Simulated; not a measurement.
# Cu2Nd2Ge4Sn, revPBE: a self-consistent calculation at fixed positions

Program: an electronic-structure code (development build), plane waves with its own PAW datasets. The cell is a crystal's, with a point defect. It was generated, and needn't be a real material.

## Input

Lengths are in Å, energies in eV and positions fractional. Keys for the starting density, mixing and convergence are left out.

```yaml
crystal:
  lattice:
    - [6.383407, 3.591532, -0.001978]
    - [-2.21886, 3.749248, 0.030483]
    - [2.102554, 1.237355, 6.572038]
  atoms:
    - { symbol: Cu, position: [0.007074, 0.991769, 0.991371] }
    - { symbol: Cu, position: [0.496672, 0.502506, 0.004842] }
    - { symbol: Nd, position: [0.999837, 0.503915, 0.496036] }
    - { symbol: Nd, position: [0.500089, 0.00187, 0.506251] }
    - { symbol: Ge, position: [0.384617, 0.498406, 0.338077] }
    - { symbol: Ge, position: [0.896897, 0.002208, 0.318019] }
    - { symbol: Ge, position: [0.104439, 0.004618, 0.680341] }
    - { symbol: Ge, position: [0.601806, 0.506592, 0.669233] }
    - { symbol: Sn, position: [0.832549, 0.484566, 0.055891] }
kpoints:
  mp_grid: { grid: [3, 4, 3], shift: [0.0, 0.5, 0.0] }
magnetization:
  spin_polarized: false
scf:
  occupations: { method: fermi_dirac }
  lower_state_search: "off"
hamiltonian:
  pseudopotentials: { kind: paw }
  xc: revpbe
basis:
  ecutwfc: 420
```

## Result

- Free energy: -51154.4788 eV per cell, -5683.8310 eV per atom (its zero depends on the PAW datasets)
- Energy extrapolated to zero smearing: -51154.0362 eV per cell
- Valence electrons: 136
- k-points at the start of the run: 18
- Spin: not polarised

Electrons near each atom are the smooth valence density's integral over a sphere (radii in Å: Cu 1.40, Nd 1.40, Ge 1.40, Sn 1.40). The spheres may overlap, only waves up to 11 Å⁻¹ are summed, and the values aren't ionic charges.

| Atom | Electrons |
|---|---|
| Cu 1 | 19.21 |
| Cu 2 | 18.69 |
| Nd 3 | 11.83 |
| Nd 4 | 11.87 |
| Ge 5 | 13.24 |
| Ge 6 | 13.30 |
| Ge 7 | 13.37 |
| Ge 8 | 13.22 |
| Sn 9 | 12.28 |

Long-wave Fourier components of the smooth valence density, as its integral over the cell times exp(-iG·r), in electrons:

| h k l | d, Å | Re | Im |
|---|---|---|---|
| 1 0 0 | 6.865 | 6.57 | 8.58 |
| 0 0 1 | 6.572 | 0.12 | -3.31 |
| 1 0 1 | 5.878 | 10.6 | 7.13 |
| 0 1 0 | 4.355 | -10.4 | 0.09 |
| 1 0 -1 | 4.090 | 2.82 | 9.62 |
| 1 -1 0 | 3.721 | 44.0 | -7.72 |
| 0 1 1 | 3.654 | -7.66 | 4.89 |
| 1 1 0 | 3.636 | 44.6 | -8.06 |
| 0 1 -1 | 3.607 | -6.23 | -4.58 |
| 2 0 1 | 3.600 | 45.7 | 9.85 |
| 1 -1 1 | 3.515 | 46.0 | -5.39 |
| 1 1 1 | 3.484 | 48.3 | -6.43 |
| 1 0 2 | 3.471 | 7.50 | 5.64 |
| 2 0 0 | 3.433 | 50.8 | 7.35 |

This state isn't known to be the ground state.
